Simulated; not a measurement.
# Rh2H8K4, r2SCAN: a self-consistent calculation at fixed positions

Program: an electronic-structure code (development build), plane waves with its own PAW datasets. The cell is a known structure type with other elements put in, at an estimated volume. It was generated, and needn't be a real material.

## Input

Lengths are in Å, energies in eV and positions fractional. Keys for the starting density, mixing and convergence are left out.

```yaml
crystal:
  lattice:
    - [5.611125, 0.0, 0.0]
    - [0.0, 5.611125, 0.0]
    - [0.0, 0.0, 8.180282]
  atoms:
    - { symbol: Rh, position: [0.0, 0.0, 0.0] }
    - { symbol: Rh, position: [0.5, 0.5, 0.5] }
    - { symbol: H, position: [0.2023, 0.2023, 0.0] }
    - { symbol: H, position: [0.2977, 0.7023, 0.5] }
    - { symbol: H, position: [0.7977, 0.7977, 0.0] }
    - { symbol: H, position: [0.7023, 0.2977, 0.5] }
    - { symbol: H, position: [0.0, 0.0, 0.1971] }
    - { symbol: H, position: [0.5, 0.5, 0.6971] }
    - { symbol: H, position: [0.5, 0.5, 0.3029] }
    - { symbol: H, position: [0.0, 0.0, 0.8029] }
    - { symbol: K, position: [0.0, 0.5, 0.25] }
    - { symbol: K, position: [0.0, 0.5, 0.75] }
    - { symbol: K, position: [0.5, 0.0, 0.25] }
    - { symbol: K, position: [0.5, 0.0, 0.75] }
kpoints:
  mp_grid: { grid: [3, 3, 3], shift: [0.5, 0.5, 0.5] }
magnetization:
  spin_polarized: false
scf:
  occupations: { method: fermi_dirac, width: 0.0241 }
  lower_state_search: "off"
hamiltonian:
  pseudopotentials: { kind: paw }
  xc: r2scan
basis:
  ecutwfc: 500
```

## Result

- Free energy: -19129.1385 eV per cell, -1366.3670 eV per atom (its zero depends on the PAW datasets)
- Energy extrapolated to zero smearing: -19129.1162 eV per cell
- Valence electrons: 78
- k-points at the start of the run: 6
- Spin: not polarised

Electrons near each atom are the smooth valence density's integral over a sphere (radii in Å: Rh 1.40, H 0.66, K 1.40). The spheres may overlap, only waves up to 11 Å⁻¹ are summed, and the values aren't ionic charges.

| Atom | Electrons |
|---|---|
| Rh 1 | 16.62 |
| Rh 2 | 16.62 |
| H 3 | 0.72 |
| H 4 | 0.72 |
| H 5 | 0.72 |
| H 6 | 0.72 |
| H 7 | 0.72 |
| H 8 | 0.72 |
| H 9 | 0.72 |
| H 10 | 0.72 |
| K 11 | 7.83 |
| K 12 | 7.83 |
| K 13 | 7.83 |
| K 14 | 7.83 |

Long-wave Fourier components of the smooth valence density, as its integral over the cell times exp(-iG·r), in electrons:

| h k l | d, Å | Re | Im |
|---|---|---|---|
| 0 1 1 | 4.627 | 30.0 | 0.00 |
| 0 1 -1 | 4.627 | 30.0 | 0.00 |
| 1 0 1 | 4.627 | 30.0 | 0.00 |
| 1 0 -1 | 4.627 | 30.0 | 0.00 |
| 0 0 2 | 4.090 | 1.32 | 0.00 |
| 1 1 0 | 3.968 | 4.94 | 0.00 |
| 1 -1 0 | 3.968 | 4.94 | 0.00 |
| 1 1 1 | 3.570 | -3.53 | 0.00 |
| 1 1 -1 | 3.570 | -3.53 | 0.00 |
| 1 -1 1 | 3.570 | 3.53 | 0.00 |
| 1 -1 -1 | 3.570 | 3.53 | 0.00 |
| 1 1 2 | 2.848 | 37.5 | 0.00 |
| 1 1 -2 | 2.848 | 37.5 | 0.00 |
| 1 -1 2 | 2.848 | 37.5 | 0.00 |

This state isn't known to be the ground state.
